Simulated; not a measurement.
# Tm4Pb2Pd4, PBE: a self-consistent calculation at fixed positions

Program: an electronic-structure code (development build), plane waves with its own PAW datasets. The cell is strained, with displaced atoms. It was generated, and needn't be a real material.

## Input

Lengths are in Å, energies in eV and positions fractional. Keys for the starting density, mixing and convergence are left out.

```yaml
crystal:
  lattice:
    - [8.025292, -0.007703, -0.089282]
    - [-0.007703, 7.823612, 0.013654]
    - [-0.041615, 0.006364, 3.669938]
  atoms:
    - { symbol: Tm, position: [0.165156, 0.683867, 0.510441], spin: 2.0 }
    - { symbol: Tm, position: [0.319423, 0.165021, 0.515224], spin: -2.0 }
    - { symbol: Tm, position: [0.835888, 0.323831, 0.521901], spin: 2.0 }
    - { symbol: Tm, position: [0.680583, 0.836455, 0.493615], spin: -2.0 }
    - { symbol: Pb, position: [0.999638, 0.002443, 0.985012] }
    - { symbol: Pb, position: [0.492335, 0.49621, 0.975328] }
    - { symbol: Pd, position: [0.366042, 0.874361, 0.985206], spin: 1.0 }
    - { symbol: Pd, position: [0.13096, 0.377876, 0.990934], spin: -1.0 }
    - { symbol: Pd, position: [0.62412, 0.124962, 0.019874], spin: 1.0 }
    - { symbol: Pd, position: [0.867062, 0.627247, 0.995208], spin: -1.0 }
kpoints:
  mp_grid: { grid: [3, 3, 5], shift: [0.0, 0.0, 0.0] }
magnetization:
  spin_polarized: true
scf:
  occupations: { method: fermi_dirac }
hamiltonian:
  pseudopotentials: { kind: paw }
  xc: pbe
basis:
  ecutwfc: 420
```

## Result

- Free energy: -103358.1364 eV per cell, -10335.8136 eV per atom (its zero depends on the PAW datasets)
- Energy extrapolated to zero smearing: -103357.6676 eV per cell
- Valence electrons: 192
- k-points at the start of the run: 23
- Spin: collinear
- Total spin moment of the cell: about 0.0 μB

Electrons near each atom are the smooth valence density's integral over a sphere (radii in Å: Tm 1.40, Pb 1.40, Pd 1.40). The spheres may overlap, only waves up to 11 Å⁻¹ are summed, and the values aren't ionic charges. The spin moments are the program's own, from other spheres that don't overlap.

| Atom | Electrons | Spin moment, μB |
|---|---|---|
| Tm 1 | 20.87 | 1.40 |
| Tm 2 | 20.87 | -1.40 |
| Tm 3 | 20.85 | 1.39 |
| Tm 4 | 20.86 | -1.40 |
| Pb 5 | 12.05 | 0.00 |
| Pb 6 | 12.01 | 0.00 |
| Pd 7 | 17.32 | 0.00 |
| Pd 8 | 17.31 | 0.00 |
| Pd 9 | 17.30 | 0.00 |
| Pd 10 | 17.31 | 0.00 |

Long-wave Fourier components of the smooth valence density, as its integral over the cell times exp(-iG·r), in electrons:

| h k l | d, Å | Re | Im |
|---|---|---|---|
| 1 0 0 | 8.024 | 3.39 | -1.23 |
| 0 1 0 | 7.824 | 3.67 | 0.28 |
| 1 -1 0 | 5.607 | -24.9 | -1.14 |
| 1 1 0 | 5.596 | -25.4 | 0.58 |
| 2 0 0 | 4.012 | -25.3 | 0.96 |
| 0 2 0 | 3.912 | -21.0 | 1.41 |
| 0 0 1 | 3.669 | 1.97 | 7.51 |
| 2 -1 0 | 3.573 | -16.6 | 0.66 |
| 2 1 0 | 3.567 | 9.26 | -3.45 |
| 1 -2 0 | 3.519 | 7.58 | -0.12 |
| 1 2 0 | 3.514 | -15.8 | 1.04 |
| 1 0 -1 | 3.366 | -6.42 | -2.66 |
| 0 1 1 | 3.326 | -1.73 | -2.95 |
| 0 1 -1 | 3.318 | -4.34 | 2.19 |

This state isn't known to be the ground state. An open f shell has many self-consistent states, and a run often ends in a higher one.
